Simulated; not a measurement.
# Ag4S5SeGe2, RPBE: a self-consistent calculation at fixed positions

Program: an electronic-structure code (development build), plane waves with its own PAW datasets. The cell is a crystal's, with a point defect. It was generated, and needn't be a real material.

## Input

Lengths are in Å, energies in eV and positions fractional. Keys for the starting density, mixing and convergence are left out.

```yaml
crystal:
  lattice:
    - [5.83816, 3.365011, 0.005999]
    - [6.003152, -3.639827, 0.038592]
    - [-0.023992, 0.029209, -6.43985]
  atoms:
    - { symbol: Ag, position: [0.005553, 0.326247, 0.040192] }
    - { symbol: Ag, position: [0.964864, 0.713539, 0.531015] }
    - { symbol: Ag, position: [0.712416, 0.986139, 0.051113] }
    - { symbol: Ag, position: [0.302434, 0.033101, 0.506547] }
    - { symbol: S, position: [0.288581, 0.737289, 0.687562] }
    - { symbol: Se, position: [0.664857, 0.34888, 0.183029] }
    - { symbol: S, position: [0.962305, 0.349807, 0.643832] }
    - { symbol: S, position: [0.045076, 0.654962, 0.120935] }
    - { symbol: S, position: [0.677479, 0.032181, 0.629609] }
    - { symbol: S, position: [0.348745, 0.958921, 0.075343] }
    - { symbol: Ge, position: [0.373035, 0.612934, 0.047513] }
    - { symbol: Ge, position: [0.602677, 0.403611, 0.527058] }
kpoints:
  mp_grid: { grid: [3, 3, 3], shift: [0.0, 0.0, 0.0] }
magnetization:
  spin_polarized: false
scf:
  occupations: { method: tetrahedron }
  lower_state_search: "off"
hamiltonian:
  pseudopotentials: { kind: paw }
  xc: rpbe
basis:
  ecutwfc: 420
```

## Result

- Free energy: -48997.6425 eV per cell, -4083.1369 eV per atom (its zero depends on the PAW datasets)
- Valence electrons: 150
- k-points at the start of the run: 14
- Spin: not polarised

Electrons near each atom are the smooth valence density's integral over a sphere (radii in Å: Ag 1.40, S 1.32, Se 1.40, Ge 1.40). The spheres may overlap, only waves up to 11 Å⁻¹ are summed, and the values aren't ionic charges.

| Atom | Electrons |
|---|---|
| Ag 1 | 18.16 |
| Ag 2 | 18.18 |
| Ag 3 | 18.10 |
| Ag 4 | 18.03 |
| S 5 | 5.32 |
| Se 6 | 15.53 |
| S 7 | 5.32 |
| S 8 | 5.54 |
| S 9 | 5.39 |
| S 10 | 5.32 |
| Ge 11 | 13.39 |
| Ge 12 | 12.94 |

Long-wave Fourier components of the smooth valence density, as its integral over the cell times exp(-iG·r), in electrons:

| h k l | d, Å | Re | Im |
|---|---|---|---|
| 0 0 1 | 6.439 | 4.06 | -13.9 |
| 0 1 0 | 6.151 | -2.40 | -5.93 |
| 1 1 0 | 5.916 | 7.50 | 0.86 |
| 1 0 0 | 5.904 | 1.54 | 9.87 |
| 0 1 -1 | 4.474 | 4.56 | -15.3 |
| 0 1 1 | 4.422 | -15.3 | -4.71 |
| 1 1 -1 | 4.372 | 5.29 | 8.87 |
| 1 0 1 | 4.361 | 9.32 | 15.8 |
| 1 0 -1 | 4.343 | -8.83 | 3.53 |
| 1 1 1 | 4.341 | 5.45 | -7.52 |
| 1 2 0 | 3.507 | -62.4 | 0.37 |
| 1 -1 0 | 3.499 | -23.6 | -10.1 |
| 2 1 0 | 3.369 | -61.1 | 9.02 |
| 0 0 2 | 3.220 | 56.6 | -51.0 |

This state isn't known to be the ground state.
